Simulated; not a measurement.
# SnSe4K2Hg, r2SCAN: a self-consistent calculation at fixed positions

Program: an electronic-structure code (development build), plane waves with its own PAW datasets. The cell is a crystal's, with a point defect. It was generated, and needn't be a real material.

## Input

Lengths are in Å, energies in eV and positions fractional. Keys for the starting density, mixing and convergence are left out.

```yaml
crystal:
  lattice:
    - [-4.069028, 3.990038, 3.517441]
    - [4.046001, -4.020918, 3.526557]
    - [4.186198, 4.138088, -3.55329]
  atoms:
    - { symbol: Sn, position: [0.503077, 0.5174, 0.0139] }
    - { symbol: Se, position: [0.976095, 0.974331, 0.994299] }
    - { symbol: K, position: [0.509304, 0.015319, 0.513293] }
    - { symbol: K, position: [0.003733, 0.50003, 0.495051] }
    - { symbol: Se, position: [0.568582, 0.567064, 0.661152] }
    - { symbol: Se, position: [0.433163, 0.107661, 0.007437] }
    - { symbol: Hg, position: [0.903498, 0.903131, 0.348202] }
    - { symbol: Se, position: [0.087886, 0.416215, 0.007533] }
kpoints:
  mp_grid: { grid: [4, 4, 3], shift: [0.5, 0.5, 0.0] }
magnetization:
  spin_polarized: false
scf:
  occupations: { method: gaussian, width: 0.0126 }
  lower_state_search: "off"
hamiltonian:
  pseudopotentials: { kind: paw }
  xc: r2scan
total_charge: 1
basis:
  ecutwfc: 500
```

## Result

- Free energy: -44873.6256 eV per cell, -5609.2032 eV per atom (its zero depends on the PAW datasets)
- Energy extrapolated to zero smearing: -44873.6252 eV per cell
- Valence electrons: 115
- k-points at the start of the run: 24
- Spin: not polarised

Electrons near each atom are the smooth valence density's integral over a sphere (radii in Å: Sn 1.40, Se 1.40, K 1.40, Hg 1.40). The spheres may overlap, only waves up to 11 Å⁻¹ are summed, and the values aren't ionic charges.

| Atom | Electrons |
|---|---|
| Sn 1 | 12.30 |
| Se 2 | 14.78 |
| K 3 | 7.80 |
| K 4 | 7.80 |
| Se 5 | 14.89 |
| Se 6 | 14.89 |
| Hg 7 | 18.63 |
| Se 8 | 14.90 |

Long-wave Fourier components of the smooth valence density, as its integral over the cell times exp(-iG·r), in electrons:

| h k l | d, Å | Re | Im |
|---|---|---|---|
| 0 0 1 | 5.867 | 22.1 | -3.53 |
| 1 -1 0 | 5.701 | 29.3 | 0.47 |
| 1 0 -1 | 5.368 | -2.06 | 1.76 |
| 0 1 -1 | 5.345 | -2.36 | -0.50 |
| 0 1 0 | 5.335 | 2.35 | 2.41 |
| 1 0 0 | 5.300 | 2.70 | 5.02 |
| 1 -1 -1 | 4.115 | 7.41 | 2.68 |
| 1 -1 1 | 4.063 | 7.72 | -0.99 |
| 1 1 -1 | 3.522 | -17.1 | -1.21 |
| 1 0 -2 | 3.298 | 6.88 | -36.7 |
| 0 1 -2 | 3.280 | 6.84 | -36.2 |
| 0 1 1 | 3.272 | 2.71 | -32.5 |
| 1 0 1 | 3.251 | 2.68 | -32.9 |
| 2 -1 -1 | 3.228 | -0.07 | 32.5 |

This state isn't known to be the ground state.
